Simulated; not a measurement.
# Os2Si2La, r2SCAN: a self-consistent calculation at fixed positions

Program: an electronic-structure code (development build), plane waves with its own PAW datasets. The cell is strained, with displaced atoms. It was generated, and needn't be a real material.

## Input

Lengths are in Å, energies in eV and positions fractional. Keys for the starting density, mixing and convergence are left out.

```yaml
crystal:
  lattice:
    - [0.021291, 4.176646, 0.023455]
    - [4.152023, 0.021291, 0.009671]
    - [2.075073, 2.070873, -5.050212]
  atoms:
    - { symbol: Os, position: [0.739298, 0.238804, 0.516525] }
    - { symbol: Os, position: [0.385204, 0.738085, 0.498005] }
    - { symbol: Si, position: [0.388761, 0.329495, 0.251621] }
    - { symbol: Si, position: [0.684312, 0.585605, 0.79919] }
    - { symbol: La, position: [0.024231, 0.033652, 0.01059] }
kpoints:
  mp_grid: { grid: [5, 5, 4], shift: [0.5, 0.0, 0.5] }
magnetization:
  spin_polarized: false
scf:
  occupations: { method: cold, width: 0.0196 }
  lower_state_search: "off"
hamiltonian:
  pseudopotentials: { kind: paw }
  xc: r2scan
basis:
  ecutwfc: 500
```

## Result

- Free energy: -30339.8205 eV per cell, -6067.9641 eV per atom (its zero depends on the PAW datasets)
- Energy extrapolated to zero smearing: -30339.8205 eV per cell
- Valence electrons: 51
- k-points at the start of the run: 50
- Spin: not polarised

Electrons near each atom are the smooth valence density's integral over a sphere (radii in Å: Os 1.40, Si 1.40, La 1.40). The spheres may overlap, only waves up to 11 Å⁻¹ are summed, and the values aren't ionic charges.

| Atom | Electrons |
|---|---|
| Os 1 | 15.10 |
| Os 2 | 15.13 |
| Si 3 | 4.01 |
| Si 4 | 3.86 |
| La 5 | 8.35 |

Long-wave Fourier components of the smooth valence density, as its integral over the cell times exp(-iG·r), in electrons:

| h k l | d, Å | Re | Im |
|---|---|---|---|
| 0 0 1 | 5.066 | -17.8 | 0.56 |
| 1 0 0 | 3.876 | -5.76 | 3.49 |
| 0 1 0 | 3.848 | 3.10 | -1.93 |
| 1 0 1 | 3.846 | 10.5 | -3.69 |
| 0 1 1 | 3.836 | 3.84 | -1.90 |
| 1 1 1 | 2.959 | -9.95 | 4.08 |
| 1 -1 0 | 2.929 | -8.68 | 6.40 |
| 1 0 -1 | 2.641 | 11.4 | -2.99 |
| 0 1 -1 | 2.626 | 2.89 | -0.20 |
| 0 1 2 | 2.614 | 1.58 | -1.02 |
| 1 0 2 | 2.612 | -1.36 | 1.35 |
| 1 1 0 | 2.568 | 15.5 | -5.34 |
| 1 1 2 | 2.543 | 15.9 | -7.12 |
| 1 -1 -1 | 2.541 | 14.7 | -4.94 |

This state isn't known to be the ground state.
